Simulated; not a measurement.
# O6B2Sc2, PBE: a self-consistent calculation at fixed positions

Program: an electronic-structure code (development build), plane waves with its own PAW datasets. The cell matches entry 2018876 of the Crystallography Open Database, at 1.025 times its volume per atom.

## Input

Lengths are in Å, energies in eV and positions fractional. Keys for the starting density, mixing and convergence are left out.

```yaml
crystal:
  lattice:
    - [4.786929, 0.0, 0.0]
    - [-2.393464, 4.145603, 0.0]
    - [-2.393464, 1.381868, 5.129041]
  atoms:
    - { symbol: O, position: [0.96038, 0.75, 0.75] }
    - { symbol: O, position: [0.25, 0.46038, 0.75] }
    - { symbol: O, position: [0.53962, 0.03962, 0.75] }
    - { symbol: O, position: [0.03962, 0.25, 0.25] }
    - { symbol: O, position: [0.75, 0.53962, 0.25] }
    - { symbol: O, position: [0.46038, 0.96038, 0.25] }
    - { symbol: B, position: [0.25, 0.75, 0.75] }
    - { symbol: B, position: [0.75, 0.25, 0.25] }
    - { symbol: Sc, position: [0.0, 0.0, 0.0] }
    - { symbol: Sc, position: [0.5, 0.5, 0.5] }
kpoints:
  mp_grid: { grid: [5, 5, 4], shift: [0.0, 0.0, 0.5] }
magnetization:
  spin_polarized: false
scf:
  occupations: { method: fermi_dirac }
  lower_state_search: "off"
hamiltonian:
  pseudopotentials: { kind: paw }
  xc: pbe
basis:
  ecutwfc: 420
```

## Result

- Free energy: -8003.3644 eV per cell, -800.3364 eV per atom (its zero depends on the PAW datasets)
- Energy extrapolated to zero smearing: -8003.3644 eV per cell
- Valence electrons: 64
- k-points at the start of the run: 30
- Spin: not polarised

Electrons near each atom are the smooth valence density's integral over a sphere (radii in Å: O 0.95, B 1.15, Sc 1.40). The spheres may overlap, only waves up to 11 Å⁻¹ are summed, and the values aren't ionic charges.

| Atom | Electrons |
|---|---|
| O 1 | 5.90 |
| O 2 | 5.90 |
| O 3 | 5.90 |
| O 4 | 5.90 |
| O 5 | 5.90 |
| O 6 | 5.90 |
| B 7 | 5.21 |
| B 8 | 5.21 |
| Sc 9 | 9.82 |
| Sc 10 | 9.82 |

Long-wave Fourier components of the smooth valence density, as its integral over the cell times exp(-iG·r), in electrons:

| h k l | d, Å | Re | Im |
|---|---|---|---|
| 0 1 1 | 3.650 | 6.29 | 0.00 |
| 1 0 -1 | 3.650 | 6.29 | 0.00 |
| 1 -1 0 | 3.650 | 6.29 | 0.00 |
| 0 1 -1 | 2.820 | 18.3 | 0.00 |
| 1 0 1 | 2.820 | 18.3 | 0.00 |
| 1 -1 -2 | 2.820 | 18.3 | 0.00 |
| 0 0 2 | 2.564 | -15.3 | 0.00 |
| 1 1 0 | 2.393 | 1.22 | 0.00 |
| 1 -2 -1 | 2.393 | 1.22 | 0.00 |
| 2 -1 -1 | 2.393 | 1.22 | 0.00 |
| 1 1 1 | 2.169 | -16.5 | 0.00 |
| 1 1 -1 | 2.169 | 16.5 | 0.00 |
| 1 -2 0 | 2.169 | -16.5 | 0.00 |
| 1 -2 -2 | 2.169 | 16.5 | 0.00 |

This state isn't known to be the ground state.
